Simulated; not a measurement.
# P2Eu2Au2, r2SCANh: a self-consistent calculation at fixed positions

Program: an electronic-structure code (development build), plane waves with its own PAW datasets. The cell is strained, with displaced atoms. It was generated, and needn't be a real material.

## Input

Lengths are in Å, energies in eV and positions fractional. Keys for the starting density, mixing and convergence are left out.

```yaml
crystal:
  lattice:
    - [4.449351, 0.056849, 0.046638]
    - [-2.175442, 3.562701, -0.017372]
    - [0.089297, 0.013148, 8.3002]
  atoms:
    - { symbol: P, position: [0.317584, 0.681336, 0.25967] }
    - { symbol: P, position: [0.659025, 0.349115, 0.755099] }
    - { symbol: Eu, position: [0.005845, 0.99535, 0.97734], spin: 7.0 }
    - { symbol: Eu, position: [0.008549, 0.012157, 0.475364], spin: 7.0 }
    - { symbol: Au, position: [0.31502, 0.7044, 0.770929] }
    - { symbol: Au, position: [0.699649, 0.35115, 0.252598] }
kpoints:
  mp_grid: { grid: [3, 3, 1], shift: [0, 0, 0] }
magnetization:
  spin_polarized: true
scf:
  occupations: { method: fermi_dirac, width: 0.0739 }
hamiltonian:
  pseudopotentials: { kind: paw }
  xc: r2scanh
basis:
  ecutwfc: 500
```

## Result

The hybrid ran on the mesh above. Its free energy and density were then corrected to a 5×5×2 mesh, by adding the change that an r2SCAN run showed between the two meshes.

- Free energy: -45406.9646 eV per cell, -7567.8274 eV per atom (its zero depends on the PAW datasets)
- Valence electrons: 82
- k-points at the start of the run: 5
- Spin: collinear
- Total spin moment of the cell: about 14.0 μB

Electrons near each atom are the smooth valence density's integral over a sphere (radii in Å: P 1.39, Eu 1.40, Au 1.40). The spheres may overlap, only waves up to 11 Å⁻¹ are summed, and the values aren't ionic charges. The spin moments are the program's own, from other spheres that don't overlap.

| Atom | Electrons | Spin moment, μB |
|---|---|---|
| P 1 | 4.74 | -0.07 |
| P 2 | 4.73 | -0.06 |
| Eu 3 | 14.88 | 6.80 |
| Eu 4 | 14.85 | 6.84 |
| Au 5 | 18.13 | -0.03 |
| Au 6 | 18.11 | -0.03 |

Long-wave Fourier components of the smooth valence density, as its integral over the cell times exp(-iG·r), in electrons:

| h k l | d, Å | Re | Im |
|---|---|---|---|
| 0 0 1 | 8.299 | 1.94 | -0.34 |
| 0 0 2 | 4.149 | -11.2 | 12.1 |
| 1 0 0 | 3.826 | 10.8 | -0.80 |
| 1 -1 0 | 3.737 | 1.65 | -3.40 |
| 0 1 0 | 3.590 | 8.05 | 1.82 |
| 1 0 1 | 3.501 | 19.7 | -2.97 |
| 1 0 -1 | 3.449 | -20.7 | 0.13 |
| 1 -1 1 | 3.428 | -15.9 | -1.69 |
| 1 -1 -1 | 3.387 | 13.6 | 1.97 |
| 0 1 1 | 3.299 | -18.9 | 6.19 |
| 0 1 -1 | 3.292 | 18.4 | -0.79 |
| 1 0 2 | 2.841 | 29.7 | 2.64 |
| 1 -1 2 | 2.800 | 32.1 | 4.85 |
| 1 0 -2 | 2.786 | 23.8 | -5.38 |

This state isn't known to be the ground state.
